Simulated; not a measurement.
# Au4Tl8Sb, PBE: a self-consistent calculation at fixed positions

Program: an electronic-structure code (development build), plane waves with its own PAW datasets. The cell is a crystal's, with a point defect. It was generated, and needn't be a real material.

## Input

Lengths are in Å, energies in eV and positions fractional. Keys for the starting density, mixing and convergence are left out.

```yaml
crystal:
  lattice:
    - [6.932752, 0.017309, -0.03631]
    - [0.017309, 6.926705, -0.111725]
    - [-0.03631, -0.111725, 6.900739]
  atoms:
    - { symbol: Au, position: [0.993302, 0.996527, 0.004617] }
    - { symbol: Au, position: [0.507535, 0.995067, 0.498287] }
    - { symbol: Au, position: [0.499949, 0.497415, 0.010613] }
    - { symbol: Au, position: [0.009919, 0.493492, 0.48313] }
    - { symbol: Tl, position: [0.384928, 0.366328, 0.388757] }
    - { symbol: Tl, position: [0.139136, 0.619368, 0.860819] }
    - { symbol: Tl, position: [0.853897, 0.142595, 0.624586] }
    - { symbol: Tl, position: [0.632053, 0.877295, 0.132252] }
    - { symbol: Tl, position: [0.62921, 0.631436, 0.624314] }
    - { symbol: Tl, position: [0.87628, 0.377476, 0.117857] }
    - { symbol: Tl, position: [0.133016, 0.880973, 0.359056] }
    - { symbol: Tl, position: [0.364064, 0.130004, 0.868122] }
    - { symbol: Sb, position: [0.720627, 0.580928, 0.295098] }
kpoints:
  mp_grid: { grid: [3, 3, 3], shift: [0.5, 0.0, 0.0] }
magnetization:
  spin_polarized: false
scf:
  occupations: { method: fermi_dirac }
  lower_state_search: "off"
hamiltonian:
  pseudopotentials: { kind: paw }
  xc: pbe
basis:
  ecutwfc: 420
```

## Result

- Free energy: -150625.4876 eV per cell, -11586.5760 eV per atom (its zero depends on the PAW datasets)
- Energy extrapolated to zero smearing: -150625.4076 eV per cell
- Valence electrons: 195
- k-points at the start of the run: 14
- Spin: not polarised

Electrons near each atom are the smooth valence density's integral over a sphere (radii in Å: Au 1.40, Tl 1.40, Sb 1.40). The spheres may overlap, only waves up to 11 Å⁻¹ are summed, and the values aren't ionic charges.

| Atom | Electrons |
|---|---|
| Au 1 | 17.86 |
| Au 2 | 17.93 |
| Au 3 | 18.00 |
| Au 4 | 18.05 |
| Tl 5 | 11.38 |
| Tl 6 | 11.28 |
| Tl 7 | 11.28 |
| Tl 8 | 11.53 |
| Tl 9 | 11.55 |
| Tl 10 | 11.83 |
| Tl 11 | 11.28 |
| Tl 12 | 11.26 |
| Sb 13 | 14.30 |

Long-wave Fourier components of the smooth valence density, as its integral over the cell times exp(-iG·r), in electrons:

| h k l | d, Å | Re | Im |
|---|---|---|---|
| 1 0 0 | 6.932 | -4.03 | 13.9 |
| 0 1 0 | 6.924 | -12.0 | 4.62 |
| 0 0 1 | 6.898 | -4.59 | -15.4 |
| 0 1 -1 | 4.968 | -3.68 | -10.0 |
| 1 0 -1 | 4.915 | -8.86 | -3.83 |
| 1 1 0 | 4.911 | -4.20 | -9.82 |
| 1 -1 0 | 4.887 | 6.54 | -6.32 |
| 1 0 1 | 4.864 | 15.2 | -2.72 |
| 0 1 1 | 4.810 | 9.99 | 8.57 |
| 1 1 -1 | 4.059 | 45.8 | -0.48 |
| 1 -1 1 | 4.017 | 23.0 | -6.85 |
| 1 -1 -1 | 3.959 | 41.4 | 8.19 |
| 1 1 1 | 3.944 | 24.0 | 5.64 |
| 2 0 0 | 3.466 | 37.7 | -5.58 |

This state isn't known to be the ground state.
